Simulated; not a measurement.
# Mg2Ge2, PBE: a self-consistent calculation at fixed positions

Program: an electronic-structure code (development build), plane waves with its own PAW datasets. The cell is a known structure type with other elements put in, at an estimated volume. It was generated, and needn't be a real material.

## Input

Lengths are in Å, energies in eV and positions fractional. Keys for the starting density, mixing and convergence are left out.

```yaml
crystal:
  lattice:
    - [4.335933, 0.0, 0.0]
    - [0.0, 4.335933, 0.0]
    - [0.0, 0.0, 4.157951]
  atoms:
    - { symbol: Mg, position: [0.0, 0.5, 0.5] }
    - { symbol: Mg, position: [0.5, 0.0, 0.5] }
    - { symbol: Ge, position: [0.0, 0.0, 0.0] }
    - { symbol: Ge, position: [0.5, 0.5, 0.0] }
kpoints:
  mp_grid: { grid: [4, 4, 4], shift: [0.0, 0.0, 0.0] }
magnetization:
  spin_polarized: false
scf:
  occupations: { method: fermi_dirac }
  lower_state_search: "off"
hamiltonian:
  pseudopotentials: { kind: paw }
  xc: pbe
basis:
  ecutwfc: 420
```

## Result

- Free energy: -12437.8910 eV per cell, -3109.4727 eV per atom (its zero depends on the PAW datasets)
- Energy extrapolated to zero smearing: -12437.8628 eV per cell
- Valence electrons: 48
- k-points at the start of the run: 18
- Spin: not polarised

Electrons near each atom are the smooth valence density's integral over a sphere (radii in Å: Mg 1.40, Ge 1.40). The spheres may overlap, only waves up to 11 Å⁻¹ are summed, and the values aren't ionic charges.

| Atom | Electrons |
|---|---|
| Mg 1 | 8.90 |
| Mg 2 | 8.90 |
| Ge 3 | 12.80 |
| Ge 4 | 12.80 |

Long-wave Fourier components of the smooth valence density, as its integral over the cell times exp(-iG·r), in electrons:

| h k l | d, Å | Re | Im |
|---|---|---|---|
| 0 0 1 | 4.158 | 6.52 | 0.00 |
| 1 1 0 | 3.066 | 5.35 | 0.00 |
| 1 -1 0 | 3.066 | 5.35 | 0.00 |
| 1 1 1 | 2.468 | 29.9 | 0.00 |
| 1 1 -1 | 2.468 | 29.9 | 0.00 |
| 1 -1 1 | 2.468 | 29.9 | 0.00 |
| 1 -1 -1 | 2.468 | 29.9 | 0.00 |
| 0 2 0 | 2.168 | 27.6 | 0.00 |
| 2 0 0 | 2.168 | 27.6 | 0.00 |
| 0 0 2 | 2.079 | 26.6 | 0.00 |
| 0 2 1 | 1.922 | 2.82 | 0.00 |
| 0 2 -1 | 1.922 | 2.82 | 0.00 |
| 2 0 1 | 1.922 | 2.82 | 0.00 |
| 2 0 -1 | 1.922 | 2.82 | 0.00 |

This state isn't known to be the ground state.
